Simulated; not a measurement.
# Cu2Zn4S8, PBE: a self-consistent calculation at fixed positions

Program: an electronic-structure code (development build), plane waves with its own PAW datasets. The cell is disordered. It was generated, and needn't be a real material.

## Input

Lengths are in Å, energies in eV and positions fractional. Keys for the starting density, mixing and convergence are left out.

```yaml
crystal:
  lattice:
    - [6.443679, -0.08172, -0.464938]
    - [1.71195, 8.465783, 0.126939]
    - [-0.273999, 0.880252, 4.742547]
  atoms:
    - { symbol: Cu, position: [0.777153, 0.020578, 0.120098] }
    - { symbol: Cu, position: [0.049739, 0.478299, 0.792658] }
    - { symbol: Zn, position: [0.821634, 0.597396, 0.22516] }
    - { symbol: Zn, position: [0.439761, 0.598865, 0.858121] }
    - { symbol: Zn, position: [0.356841, 0.96783, 0.991239] }
    - { symbol: Zn, position: [0.047202, 0.788571, 0.908596] }
    - { symbol: S, position: [0.944665, 0.09379, 0.616941] }
    - { symbol: S, position: [0.42598, 0.159048, 0.532588] }
    - { symbol: S, position: [0.201188, 0.823677, 0.425366] }
    - { symbol: S, position: [0.091383, 0.191194, 0.165912] }
    - { symbol: S, position: [0.693649, 0.355193, 0.702527] }
    - { symbol: S, position: [0.34361, 0.463752, 0.353631] }
    - { symbol: S, position: [0.636287, 0.867632, 0.666573] }
    - { symbol: S, position: [0.427388, 0.266518, 0.007592] }
kpoints:
  mp_grid: { grid: [3, 2, 4], shift: [0.5, 0.5, 0.0] }
magnetization:
  spin_polarized: false
scf:
  occupations: { method: fermi_dirac }
  lower_state_search: "off"
hamiltonian:
  pseudopotentials: { kind: paw }
  xc: pbe
basis:
  ecutwfc: 420
```

## Result

- Free energy: -33735.7479 eV per cell, -2409.6963 eV per atom (its zero depends on the PAW datasets)
- Energy extrapolated to zero smearing: -33735.6344 eV per cell
- Valence electrons: 134
- k-points at the start of the run: 12
- Spin: not polarised

Electrons near each atom are the smooth valence density's integral over a sphere (radii in Å: Cu 1.40, Zn 1.40, S 1.32). The spheres may overlap, only waves up to 11 Å⁻¹ are summed, and the values aren't ionic charges.

| Atom | Electrons |
|---|---|
| Cu 1 | 18.08 |
| Cu 2 | 18.08 |
| Zn 3 | 10.84 |
| Zn 4 | 10.96 |
| Zn 5 | 10.99 |
| Zn 6 | 11.05 |
| S 7 | 5.08 |
| S 8 | 5.13 |
| S 9 | 5.13 |
| S 10 | 5.09 |
| S 11 | 5.07 |
| S 12 | 5.08 |
| S 13 | 5.08 |
| S 14 | 5.18 |

Long-wave Fourier components of the smooth valence density, as its integral over the cell times exp(-iG·r), in electrons:

| h k l | d, Å | Re | Im |
|---|---|---|---|
| 0 1 0 | 8.299 | 1.59 | 7.02 |
| 1 0 0 | 6.259 | 12.0 | 0.28 |
| 1 1 0 | 5.604 | -6.23 | 15.0 |
| 0 0 1 | 4.683 | 32.4 | 10.9 |
| 1 -1 0 | 4.553 | -9.70 | 4.77 |
| 0 1 1 | 4.505 | 5.36 | -11.5 |
| 0 2 0 | 4.150 | 31.4 | -6.32 |
| 1 0 -1 | 4.096 | -13.0 | -3.19 |
| 1 2 0 | 3.858 | 15.1 | 13.6 |
| 0 1 -1 | 3.753 | 11.8 | 27.2 |
| 1 -1 -1 | 3.740 | 0.28 | 18.0 |
| 1 1 -1 | 3.609 | -2.37 | 8.20 |
| 1 1 1 | 3.579 | 1.14 | 6.18 |
| 0 2 1 | 3.493 | 1.62 | -2.68 |

This state isn't known to be the ground state.
